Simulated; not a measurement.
# BaFeO3, HSE06: a self-consistent calculation at fixed positions

Program: an electronic-structure code (development build), plane waves with its own PAW datasets. The cell is a known structure type with other elements put in, at an estimated volume. It was generated, and needn't be a real material.

## Input

Lengths are in Å, energies in eV and positions fractional. Keys for the starting density, mixing and convergence are left out.

```yaml
crystal:
  lattice:
    - [3.953368, 0.0, 0.0]
    - [0.0, 3.953368, 0.0]
    - [0.0, 0.0, 3.953368]
  atoms:
    - { symbol: Ba, position: [0.0, 0.0, 0.0] }
    - { symbol: Fe, position: [0.5, 0.5, 0.5], spin: 4.0 }
    - { symbol: O, position: [0.0, 0.5, 0.5] }
    - { symbol: O, position: [0.5, 0.0, 0.5] }
    - { symbol: O, position: [0.5, 0.5, 0.0] }
kpoints:
  mp_grid: { grid: [3, 3, 3], shift: [0, 0, 0] }
magnetization:
  spin_polarized: true
scf:
  occupations: { method: fermi_dirac }
hamiltonian:
  pseudopotentials: { kind: paw }
  xc: hse06
basis:
  ecutwfc: 420
```

## Result

The hybrid ran on the mesh above. Its free energy and density were then corrected to a 5×5×5 mesh, by adding the change that a PBE run showed between the two meshes.

- Free energy: -12137.2866 eV per cell, -2427.4573 eV per atom (its zero depends on the PAW datasets)
- Valence electrons: 44
- k-points at the start of the run: 4
- Spin: collinear
- Total spin moment of the cell: about 4.2 μB

Electrons near each atom are the smooth valence density's integral over a sphere (radii in Å: Ba 1.40, Fe 1.40, O 0.95). The spheres may overlap, only waves up to 11 Å⁻¹ are summed, and the values aren't ionic charges. The spin moments are the program's own, from other spheres that don't overlap.

| Atom | Electrons | Spin moment, μB |
|---|---|---|
| Ba 1 | 7.45 | 0.01 |
| Fe 2 | 16.00 | 3.63 |
| O 3 | 5.69 | 0.02 |
| O 4 | 5.69 | 0.02 |
| O 5 | 5.69 | 0.02 |

Long-wave Fourier components of the smooth valence density, as its integral over the cell times exp(-iG·r), in electrons:

| h k l | d, Å | Re | Im |
|---|---|---|---|
| 0 0 1 | 3.953 | -12.5 | 0.00 |
| 0 1 0 | 3.953 | -12.5 | 0.00 |
| 1 0 0 | 3.953 | -12.5 | 0.00 |
| 0 1 1 | 2.796 | 9.29 | 0.00 |
| 0 1 -1 | 2.796 | 9.29 | 0.00 |
| 1 0 1 | 2.796 | 9.29 | 0.00 |
| 1 0 -1 | 2.796 | 9.29 | 0.00 |
| 1 1 0 | 2.796 | 9.29 | 0.00 |
| 1 -1 0 | 2.796 | 9.29 | 0.00 |
| 1 1 1 | 2.283 | 3.15 | 0.00 |
| 1 1 -1 | 2.283 | 3.15 | 0.00 |
| 1 -1 1 | 2.283 | 3.15 | 0.00 |
| 1 -1 -1 | 2.283 | 3.15 | 0.00 |
| 0 0 2 | 1.977 | 18.0 | 0.00 |

This state isn't known to be the ground state. A hybrid can settle in a wrong state on a partly filled d or f shell, so these values are doubtful.
